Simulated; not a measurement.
# SmAl2Si2, a composed functional: a self-consistent calculation at fixed positions

Program: an electronic-structure code (development build), plane waves with its own PAW datasets. The cell is a slab in vacuum. It was generated, and needn't be a real material.

## Input

Lengths are in Å, energies in eV and positions fractional. Keys for the starting density, mixing and convergence are left out.

```yaml
crystal:
  lattice:
    - [8.066883, 0.0, 0.0]
    - [-1.257028, -4.017426, 0.0]
    - [0.0, 0.0, 18.98273634]
  atoms:
    - { symbol: Sm, position: [0.953371, 0.072711, 0.44892249] }
    - { symbol: Al, position: [0.600006, 0.406444, 0.44777528] }
    - { symbol: Al, position: [0.301559, 0.74324, 0.45944722] }
    - { symbol: Si, position: [0.082973, 0.607168, 0.55222472] }
    - { symbol: Si, position: [0.601982, 0.8756, 0.52125848] }
kpoints:
  mp_grid: { grid: [3, 5, 1], shift: [0.5, 0.0, 0.0] }
magnetization:
  spin_polarized: true
scf:
  occupations: { method: fermi_dirac }
hamiltonian:
  pseudopotentials: { kind: paw }
  xc:
    exchange: { pbe: { weight: 1.0, kappa: 0.609, mu: 0.1528 } }
    correlation: pbe
efield:
  axis: 3
  dipole_correction: true
  amplitude: -0.019
basis:
  ecutwfc: 420
```

## Result

- Free energy: -10459.5610 eV per cell, -2091.9122 eV per atom (its zero depends on the PAW datasets)
- Energy extrapolated to zero smearing: -10459.3616 eV per cell
- Valence electrons: 30
- k-points at the start of the run: 8
- Spin: collinear
- Total spin moment of the cell: about 6.2 μB

Electrons near each atom are the smooth valence density's integral over a sphere (radii in Å: Sm 1.40, Al 1.40, Si 1.40). The spheres may overlap, only waves up to 11 Å⁻¹ are summed, and the values aren't ionic charges. The spin moments are the program's own, from other spheres that don't overlap.

| Atom | Electrons | Spin moment, μB |
|---|---|---|
| Sm 1 | 13.72 | 5.66 |
| Al 2 | 1.90 | 0.00 |
| Al 3 | 1.90 | -0.01 |
| Si 4 | 2.90 | 0.05 |
| Si 5 | 3.08 | 0.02 |

Long-wave Fourier components of the smooth valence density, as the integral over the cell of the density times exp(-iG·r), in electrons:

| h k l | d, Å | Re | Im |
|---|---|---|---|
| 0 0 1 | 18.983 | -27.9 | -4.75 |
| 0 0 2 | 9.491 | 22.4 | 8.48 |
| 1 0 0 | 7.699 | 11.1 | 3.57 |
| 1 0 1 | 7.134 | -8.92 | -6.20 |
| 1 0 -1 | 7.134 | -11.7 | -0.59 |
| 0 0 3 | 6.328 | -15.0 | -10.6 |
| 1 0 2 | 5.979 | 5.66 | 8.19 |
| 1 0 -2 | 5.979 | 10.7 | -2.39 |
| 1 0 3 | 4.888 | -1.98 | -9.29 |
| 1 0 -3 | 4.888 | -8.24 | 5.00 |
| 0 0 4 | 4.746 | 7.59 | 10.9 |
| 1 -1 0 | 4.099 | 5.15 | 8.48 |
| 1 0 4 | 4.040 | -1.48 | 9.36 |
| 1 0 -4 | 4.040 | 4.98 | -6.86 |

This state isn't known to be the ground state. An open f shell has many self-consistent states, and a run often ends in a higher one.
